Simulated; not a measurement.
# Se8Re4, a composed functional: a self-consistent calculation at fixed positions

Program: an electronic-structure code (development build), plane waves with its own PAW datasets. The cell matches entry 1539529 of the Crystallography Open Database, at 1.022 times its volume per atom.

## Input

Lengths are in Å, energies in eV and positions fractional. Keys for the starting density, mixing and convergence are left out.

```yaml
crystal:
  lattice:
    - [6.77539525, 0.0, 0.0]
    - [-1.71428417, 6.42920268, 0.0]
    - [-0.21493892, -3.44552899, 5.82103663]
  atoms:
    - { symbol: Se, position: [0.7089, 0.4893, 0.1221] }
    - { symbol: Se, position: [0.2911, 0.5107, 0.8779] }
    - { symbol: Se, position: [0.2228, 0.4875, 0.36] }
    - { symbol: Se, position: [0.7772, 0.5125, 0.64] }
    - { symbol: Re, position: [0.4937, 0.3038, 0.302] }
    - { symbol: Re, position: [0.5063, 0.6962, 0.698] }
    - { symbol: Se, position: [0.222, 0.983, 0.362] }
    - { symbol: Se, position: [0.778, 0.017, 0.638] }
    - { symbol: Re, position: [0.4943, 0.7474, 0.3027] }
    - { symbol: Re, position: [0.5057, 0.2526, 0.6973] }
    - { symbol: Se, position: [0.7089, 0.9893, 0.1221] }
    - { symbol: Se, position: [0.2911, 0.0107, 0.8779] }
kpoints:
  mp_grid: { grid: [3, 3, 3], shift: [0.5, 0.0, 0.5] }
magnetization:
  spin_polarized: false
scf:
  occupations: { method: fermi_dirac }
  lower_state_search: "off"
hamiltonian:
  pseudopotentials: { kind: paw }
  xc:
    exchange: { pbe: { weight: 1.0, kappa: 1.08, mu: 0.2522 } }
    correlation: pbesol
basis:
  ecutwfc: 420
```

## Result

- Free energy: -87725.8195 eV per cell, -7310.4850 eV per atom (its zero depends on the PAW datasets)
- Energy extrapolated to zero smearing: -87725.8137 eV per cell
- Valence electrons: 188
- k-points at the start of the run: 14
- Spin: not polarised

Electrons near each atom are the smooth valence density's integral over a sphere (radii in Å: Se 1.40, Re 1.40). The spheres may overlap, only waves up to 11 Å⁻¹ are summed, and the values aren't ionic charges.

| Atom | Electrons |
|---|---|
| Se 1 | 15.31 |
| Se 2 | 15.31 |
| Se 3 | 15.39 |
| Se 4 | 15.39 |
| Re 5 | 13.91 |
| Re 6 | 13.91 |
| Se 7 | 15.10 |
| Se 8 | 15.10 |
| Re 9 | 13.85 |
| Re 10 | 13.85 |
| Se 11 | 15.07 |
| Se 12 | 15.07 |

Long-wave Fourier components of the smooth valence density, as its integral over the cell times exp(-iG·r), in electrons:

| h k l | d, Å | Re | Im |
|---|---|---|---|
| 1 0 0 | 6.434 | -56.6 | 0.00 |
| 0 0 1 | 5.821 | -11.8 | 0.00 |
| 0 1 -1 | 5.721 | 0.74 | 0.00 |
| 0 1 0 | 5.533 | -8.60 | 0.00 |
| 1 -1 0 | 5.045 | 7.74 | 0.00 |
| 1 0 -1 | 4.779 | 5.16 | 0.00 |
| 1 -1 1 | 4.610 | -0.52 | 0.00 |
| 1 1 -1 | 4.004 | -2.50 | 0.00 |
| 1 0 1 | 3.967 | -6.85 | 0.00 |
| 1 1 0 | 3.667 | 7.67 | 0.00 |
| 0 1 -2 | 3.381 | 7.08 | 0.00 |
| 1 -1 -1 | 3.323 | -3.13 | 0.00 |
| 0 1 1 | 3.265 | 3.37 | 0.00 |
| 2 -1 0 | 3.258 | -6.42 | 0.00 |

This state isn't known to be the ground state.
